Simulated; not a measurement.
# S4SbCu3, r2SCAN: a self-consistent calculation at fixed positions

Program: an electronic-structure code (development build), plane waves with its own PAW datasets. The cell is a slab in vacuum. It was generated, and needn't be a real material.

## Input

Lengths are in Å, energies in eV and positions fractional. Keys for the starting density, mixing and convergence are left out.

```yaml
crystal:
  lattice:
    - [5.516081, 0.0, 0.0]
    - [2.80689, -9.899153, 0.0]
    - [0.0, 0.0, 19.73317154]
  atoms:
    - { symbol: S, position: [0.776102, 0.032788, 0.50056237] }
    - { symbol: S, position: [0.932056, 0.659722, 0.45233058] }
    - { symbol: S, position: [0.337038, 0.820528, 0.56925323] }
    - { symbol: S, position: [0.556825, 0.446819, 0.52299599] }
    - { symbol: Sb, position: [0.237386, 0.616824, 0.55348584] }
    - { symbol: Cu, position: [0.747859, 0.462127, 0.43074678], spin: 1.0 }
    - { symbol: Cu, position: [0.399731, 0.23465, 0.52030708], spin: 1.0 }
    - { symbol: Cu, position: [0.622046, 0.824709, 0.46567997], spin: 1.0 }
kpoints:
  mp_grid: { grid: [4, 2, 1], shift: [0.0, 0.5, 0.0] }
magnetization:
  spin_polarized: true
scf:
  occupations: { method: cold, width: 0.106 }
hamiltonian:
  pseudopotentials: { kind: paw }
  xc: r2scan
efield:
  axis: 3
  dipole_correction: true
basis:
  ecutwfc: 500
```

## Result

- Free energy: -30010.6433 eV per cell, -3751.3304 eV per atom (its zero depends on the PAW datasets)
- Energy extrapolated to zero smearing: -30010.6433 eV per cell
- Valence electrons: 96
- k-points at the start of the run: 4
- Spin: collinear
- Total spin moment of the cell: about 2.0 μB

Electrons near each atom are the smooth valence density's integral over a sphere (radii in Å: S 1.32, Sb 1.40, Cu 1.40). The spheres may overlap, only waves up to 11 Å⁻¹ are summed, and the values aren't ionic charges. The spin moments are the program's own, from other spheres that don't overlap.

| Atom | Electrons | Spin moment, μB |
|---|---|---|
| S 1 | 4.94 | 0.66 |
| S 2 | 5.39 | 0.12 |
| S 3 | 5.23 | 0.17 |
| S 4 | 5.55 | 0.04 |
| Sb 5 | 13.25 | 0.02 |
| Cu 6 | 18.29 | 0.08 |
| Cu 7 | 17.97 | 0.10 |
| Cu 8 | 18.40 | 0.26 |

Long-wave Fourier components of the smooth valence density, as its integral over the cell times exp(-iG·r), in electrons:

| h k l | d, Å | Re | Im |
|---|---|---|---|
| 0 0 1 | 19.733 | -90.9 | -3.03 |
| 0 1 0 | 9.899 | -18.5 | 10.1 |
| 0 0 2 | 9.867 | 76.6 | 5.55 |
| 0 1 1 | 8.848 | 16.8 | -5.17 |
| 0 1 -1 | 8.848 | 15.8 | -12.6 |
| 0 1 2 | 6.988 | -12.2 | -0.71 |
| 0 1 -2 | 6.988 | -8.55 | 11.6 |
| 0 0 3 | 6.578 | -56.5 | -7.07 |
| 0 1 3 | 5.479 | 6.49 | 5.69 |
| 0 1 -3 | 5.479 | -2.41 | -7.35 |
| 1 1 0 | 5.320 | -10.9 | 3.26 |
| 1 0 0 | 5.307 | -27.2 | 11.1 |
| 1 1 1 | 5.137 | 0.99 | 1.13 |
| 1 1 -1 | 5.137 | 21.9 | -9.87 |

This state isn't known to be the ground state.
